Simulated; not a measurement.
# K2SbMn2, r2SCAN: a self-consistent calculation at fixed positions

Program: an electronic-structure code (development build), plane waves with its own PAW datasets. The cell is a crystal's, with a point defect. It was generated, and needn't be a real material.

## Input

Lengths are in Å, energies in eV and positions fractional. Keys for the starting density, mixing and convergence are left out.

```yaml
crystal:
  lattice:
    - [4.700038, -0.126579, 0.041829]
    - [-0.126579, 4.551423, -0.006807]
    - [0.073383, -0.011942, 8.115844]
  atoms:
    - { symbol: K, position: [0.999336, 0.501558, 0.664507] }
    - { symbol: K, position: [0.5051, 0.029823, 0.354137] }
    - { symbol: Sb, position: [0.486277, 0.975962, 0.800548] }
    - { symbol: Mn, position: [0.9892, 0.016013, 0.023197] }
    - { symbol: Mn, position: [0.5136, 0.470463, 0.012174] }
kpoints:
  mp_grid: { grid: [4, 4, 3], shift: [0.5, 0.0, 0.5] }
magnetization:
  spin_polarized: false
scf:
  occupations: { method: fermi_dirac, width: 0.0757 }
  lower_state_search: "off"
hamiltonian:
  pseudopotentials: { kind: paw }
  xc: r2scan
basis:
  ecutwfc: 500
```

## Result

- Free energy: -17384.5323 eV per cell, -3476.9065 eV per atom (its zero depends on the PAW datasets)
- Energy extrapolated to zero smearing: -17384.4475 eV per cell
- Valence electrons: 63
- k-points at the start of the run: 24
- Spin: not polarised

Electrons near each atom are the smooth valence density's integral over a sphere (radii in Å: K 1.40, Sb 1.40, Mn 1.40). The spheres may overlap, only waves up to 11 Å⁻¹ are summed, and the values aren't ionic charges.

| Atom | Electrons |
|---|---|
| K 1 | 7.86 |
| K 2 | 7.83 |
| Sb 3 | 13.11 |
| Mn 4 | 13.84 |
| Mn 5 | 13.90 |

Long-wave Fourier components of the smooth valence density, as its integral over the cell times exp(-iG·r), in electrons:

| h k l | d, Å | Re | Im |
|---|---|---|---|
| 0 0 1 | 8.115 | 23.6 | 10.5 |
| 1 0 0 | 4.694 | -11.7 | 1.19 |
| 0 1 0 | 4.546 | 11.5 | -3.04 |
| 1 0 1 | 4.095 | -1.58 | 0.45 |
| 0 0 2 | 4.057 | 9.72 | 1.67 |
| 1 0 -1 | 4.032 | -4.04 | 2.40 |
| 0 1 -1 | 3.970 | 5.64 | -1.57 |
| 0 1 1 | 3.962 | -0.10 | -2.95 |
| 1 -1 0 | 3.359 | 0.77 | -1.42 |
| 1 1 0 | 3.180 | 1.68 | -0.34 |
| 1 -1 1 | 3.119 | 22.4 | -11.7 |
| 1 0 2 | 3.097 | 6.46 | -14.2 |
| 1 -1 -1 | 3.088 | 24.5 | 10.9 |
| 1 0 -2 | 3.043 | 5.05 | 18.2 |

This state isn't known to be the ground state.
